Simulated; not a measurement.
# PbS, a composed functional: a self-consistent calculation at fixed positions

Program: an electronic-structure code (development build), plane waves with its own PAW datasets. The cell is a known structure type with other elements put in, at an estimated volume. It was generated, and needn't be a real material.

## Input

Lengths are in Å, energies in eV and positions fractional. Keys for the starting density, mixing and convergence are left out.

```yaml
crystal:
  lattice:
    - [0.0, 3.002355, 3.002355]
    - [3.002355, 0.0, 3.002355]
    - [3.002355, 3.002355, 0.0]
  atoms:
    - { symbol: Pb, position: [0.0, 0.0, 0.0] }
    - { symbol: S, position: [0.5, 0.5, 0.5] }
kpoints:
  mp_grid: { grid: [5, 5, 5], shift: [0.0, 0.0, 0.0] }
magnetization:
  spin_polarized: false
scf:
  occupations: { method: fermi_dirac }
  lower_state_search: "off"
hamiltonian:
  pseudopotentials: { kind: paw }
  xc: { exchange: r2scan, correlation: pbesol }
basis:
  ecutwfc: 500
```

## Result

- Free energy: -12845.4631 eV per cell, -6422.7315 eV per atom (its zero depends on the PAW datasets)
- Energy extrapolated to zero smearing: -12845.4631 eV per cell
- Valence electrons: 20
- k-points at the start of the run: 10
- Spin: not polarised

Electrons near each atom are the smooth valence density's integral over a sphere (radii in Å: Pb 1.40, S 1.32). The spheres may overlap, only waves up to 11 Å⁻¹ are summed, and the values aren't ionic charges.

| Atom | Electrons |
|---|---|
| Pb 1 | 11.80 |
| S 2 | 5.28 |

Long-wave Fourier components of the smooth valence density, as its integral over the cell times exp(-iG·r), in electrons:

| h k l | d, Å | Re | Im |
|---|---|---|---|
| 0 0 1 | 3.467 | 5.17 | 0.00 |
| 0 1 0 | 3.467 | 5.17 | 0.00 |
| 1 0 0 | 3.467 | 5.17 | 0.00 |
| 1 1 1 | 3.467 | 5.17 | 0.00 |
| 0 1 1 | 3.002 | 10.1 | 0.00 |
| 1 0 1 | 3.002 | 10.1 | 0.00 |
| 1 1 0 | 3.002 | 10.1 | 0.00 |
| 0 1 -1 | 2.123 | 5.78 | 0.00 |
| 1 0 -1 | 2.123 | 5.78 | 0.00 |
| 1 1 2 | 2.123 | 5.78 | 0.00 |
| 1 2 1 | 2.123 | 5.78 | 0.00 |
| 1 -1 0 | 2.123 | 5.78 | 0.00 |
| 2 1 1 | 2.123 | 5.78 | 0.00 |
| 0 1 2 | 1.810 | 3.22 | 0.00 |

This state isn't known to be the ground state.
